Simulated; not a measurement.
# SrO, LDA: a self-consistent calculation at fixed positions

Program: an electronic-structure code (development build), plane waves with its own PAW datasets. The cell is a known structure type with other elements put in, then strained and with its atoms displaced. It was generated, and needn't be a real material.

## Input

Lengths are in Å, energies in eV and positions fractional. Keys for the starting density, mixing and convergence are left out.

```yaml
crystal:
  lattice:
    - [-0.016891, 2.773064, 2.718674]
    - [2.739076, -0.031097, 2.73288]
    - [2.71341, 2.761604, -0.005431]
  atoms:
    - { symbol: Sr, position: [0.012393, 0.014254, 0.017096] }
    - { symbol: O, position: [0.491669, 0.533948, 0.514247] }
kpoints:
  mp_grid: { grid: [6, 6, 6], shift: [0.5, 0.5, 0.5] }
magnetization:
  spin_polarized: false
scf:
  occupations: { method: gaussian, width: 0.045 }
  lower_state_search: "off"
hamiltonian:
  pseudopotentials: { kind: paw }
  xc: lda
basis:
  ecutwfc: 420
```

## Result

- Free energy: -4002.3054 eV per cell, -2001.1527 eV per atom (its zero depends on the PAW datasets)
- Energy extrapolated to zero smearing: -4002.3054 eV per cell
- Valence electrons: 16
- k-points at the start of the run: 108
- Spin: not polarised

Electrons near each atom are the smooth valence density's integral over a sphere (radii in Å: Sr 1.40, O 0.95). The spheres may overlap, only waves up to 11 Å⁻¹ are summed, and the values aren't ionic charges.

| Atom | Electrons |
|---|---|
| Sr 1 | 8.01 |
| O 2 | 5.50 |

Long-wave Fourier components of the smooth valence density, as its integral over the cell times exp(-iG·r), in electrons:

| h k l | d, Å | Re | Im |
|---|---|---|---|
| 0 1 0 | 3.201 | 0.32 | 0.56 |
| 1 0 0 | 3.179 | 0.21 | -0.64 |
| 0 0 1 | 3.161 | 0.20 | -0.11 |
| 1 1 1 | 3.153 | 0.17 | -0.17 |
| 1 0 1 | 2.783 | 8.51 | -0.94 |
| 0 1 1 | 2.734 | 8.14 | -2.09 |
| 1 1 0 | 2.728 | 8.28 | -1.37 |
| 1 -1 0 | 1.966 | 4.94 | 0.77 |
| 0 1 -1 | 1.955 | 4.96 | -0.31 |
| 2 1 1 | 1.941 | 4.73 | -1.28 |
| 1 1 2 | 1.935 | 4.57 | -1.71 |
| 1 2 1 | 1.934 | 4.44 | -1.99 |
| 1 0 -1 | 1.928 | 4.81 | 0.45 |
| 1 -1 1 | 1.683 | -0.77 | -0.51 |

This state isn't known to be the ground state.
